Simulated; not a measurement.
# Nb3Mn3Ge3, a composed functional: a self-consistent calculation at fixed positions

Program: an electronic-structure code (development build), plane waves with its own PAW datasets. The cell is strained, with displaced atoms. It was generated, and needn't be a real material.

## Input

Lengths are in Å, energies in eV and positions fractional. Keys for the starting density, mixing and convergence are left out.

```yaml
crystal:
  lattice:
    - [6.288297, 0.165561, 0.015281]
    - [-3.000769, 5.648702, 0.032007]
    - [0.008484, 0.025418, 3.6024]
  atoms:
    - { symbol: Nb, position: [0.542745, 0.962513, 0.510639] }
    - { symbol: Nb, position: [0.403472, 0.438766, 0.481486] }
    - { symbol: Nb, position: [0.98354, 0.563688, 0.439181] }
    - { symbol: Mn, position: [0.265026, 0.967131, 0.004993] }
    - { symbol: Mn, position: [0.715148, 0.711726, 0.994465] }
    - { symbol: Mn, position: [0.991992, 0.218847, 0.999675] }
    - { symbol: Ge, position: [0.314815, 0.679202, 0.062552] }
    - { symbol: Ge, position: [0.655945, 0.314645, 0.015625] }
    - { symbol: Ge, position: [0.998192, 0.967175, 0.483548] }
kpoints:
  mp_grid: { grid: [2, 2, 4], shift: [0, 0, 0] }
magnetization:
  spin_polarized: false
scf:
  occupations: { method: gaussian, width: 0.0304 }
hamiltonian:
  pseudopotentials: { kind: paw }
  xc:
    exchange: pbe
    correlation: pbe
    exx: { coeff: 0.17, omega: 0.178 }
basis:
  ecutwfc: 420
```

## Result

The hybrid ran on the mesh above. Its free energy and density were then corrected to a 3×3×5 mesh, by adding the change that a PBE run showed between the two meshes.

- Free energy: -38238.0304 eV per cell, -4248.6700 eV per atom (its zero depends on the PAW datasets)
- Valence electrons: 126
- k-points at the start of the run: 12
- Spin: not polarised

Electrons near each atom are the smooth valence density's integral over a sphere (radii in Å: Nb 1.40, Mn 1.40, Ge 1.40). The spheres may overlap, only waves up to 11 Å⁻¹ are summed, and the values aren't ionic charges.

| Atom | Electrons |
|---|---|
| Nb 1 | 11.52 |
| Nb 2 | 11.41 |
| Nb 3 | 11.55 |
| Mn 4 | 15.47 |
| Mn 5 | 14.96 |
| Mn 6 | 14.72 |
| Ge 7 | 14.44 |
| Ge 8 | 13.60 |
| Ge 9 | 13.51 |

Long-wave Fourier components of the smooth valence density, as its integral over the cell times exp(-iG·r), in electrons:

| h k l | d, Å | Re | Im |
|---|---|---|---|
| 0 1 0 | 5.725 | 5.15 | 7.68 |
| 1 0 0 | 5.631 | 1.38 | -2.70 |
| 1 -1 0 | 5.392 | 0.45 | -0.99 |
| 0 0 1 | 3.602 | 21.0 | -9.72 |
| 1 1 0 | 3.339 | 13.7 | -13.6 |
| 1 -2 0 | 3.190 | 2.40 | -7.53 |
| 2 -1 0 | 3.141 | 12.6 | 12.6 |
| 0 1 1 | 3.068 | 1.32 | 1.96 |
| 1 0 1 | 3.049 | -9.35 | 0.00 |
| 0 1 -1 | 3.030 | -4.86 | -6.48 |
| 1 0 -1 | 3.020 | -1.99 | 2.76 |
| 1 -1 -1 | 2.999 | -7.17 | -4.63 |
| 1 -1 1 | 2.991 | -6.70 | 2.45 |
| 0 2 0 | 2.863 | 1.91 | 1.59 |

This state isn't known to be the ground state.
